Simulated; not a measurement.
# IHgO2, PBEsol: a self-consistent calculation at fixed positions

Program: an electronic-structure code (development build), plane waves with its own PAW datasets. The cell is a known structure type with other elements put in, then strained and with its atoms displaced. It was generated, and needn't be a real material.

## Input

Lengths are in Å, energies in eV and positions fractional. Keys for the starting density, mixing and convergence are left out.

```yaml
crystal:
  lattice:
    - [3.155071, 1.891761, 0.009185]
    - [3.142623, -1.870367, -0.002931]
    - [0.13096, -0.020153, -6.374739]
  atoms:
    - { symbol: I, position: [0.988859, 0.031639, 0.979917] }
    - { symbol: Hg, position: [0.535611, 0.519096, 0.525467] }
    - { symbol: O, position: [0.349995, 0.359679, 0.198782] }
    - { symbol: O, position: [0.662807, 0.581561, 0.795784] }
kpoints:
  mp_grid: { grid: [6, 6, 3], shift: [0.5, 0.0, 0.0] }
magnetization:
  spin_polarized: false
scf:
  occupations: { method: fermi_dirac }
  lower_state_search: "off"
hamiltonian:
  pseudopotentials: { kind: paw }
  xc: pbesol
basis:
  ecutwfc: 420
```

## Result

- Free energy: -22215.3196 eV per cell, -5553.8299 eV per atom (its zero depends on the PAW datasets)
- Energy extrapolated to zero smearing: -22215.2907 eV per cell
- Valence electrons: 49
- k-points at the start of the run: 54
- Spin: not polarised

Electrons near each atom are the smooth valence density's integral over a sphere (radii in Å: I 1.40, Hg 1.40, O 0.95). The spheres may overlap, only waves up to 11 Å⁻¹ are summed, and the values aren't ionic charges.

| Atom | Electrons |
|---|---|
| I 1 | 14.89 |
| Hg 2 | 18.81 |
| O 3 | 5.36 |
| O 4 | 5.67 |

Long-wave Fourier components of the smooth valence density, as its integral over the cell times exp(-iG·r), in electrons:

| h k l | d, Å | Re | Im |
|---|---|---|---|
| 0 0 1 | 6.375 | 0.54 | 4.66 |
| 1 0 0 | 3.239 | -7.33 | 3.85 |
| 0 1 0 | 3.220 | -9.52 | -1.77 |
| 0 0 2 | 3.187 | 15.0 | -1.70 |
| 1 1 0 | 3.148 | 21.4 | -5.78 |
| 1 0 1 | 2.893 | 12.5 | -2.42 |
| 0 1 1 | 2.892 | 14.2 | -5.44 |
| 1 0 -1 | 2.882 | 27.0 | -1.63 |
| 0 1 -1 | 2.856 | 24.4 | -2.02 |
| 1 1 1 | 2.845 | 6.61 | 6.97 |
| 1 1 -1 | 2.801 | -10.6 | -1.27 |
| 0 1 2 | 2.283 | 0.80 | 4.80 |
| 1 0 2 | 2.277 | -0.99 | 7.23 |
| 1 0 -2 | 2.267 | 4.50 | -2.79 |

This state isn't known to be the ground state.
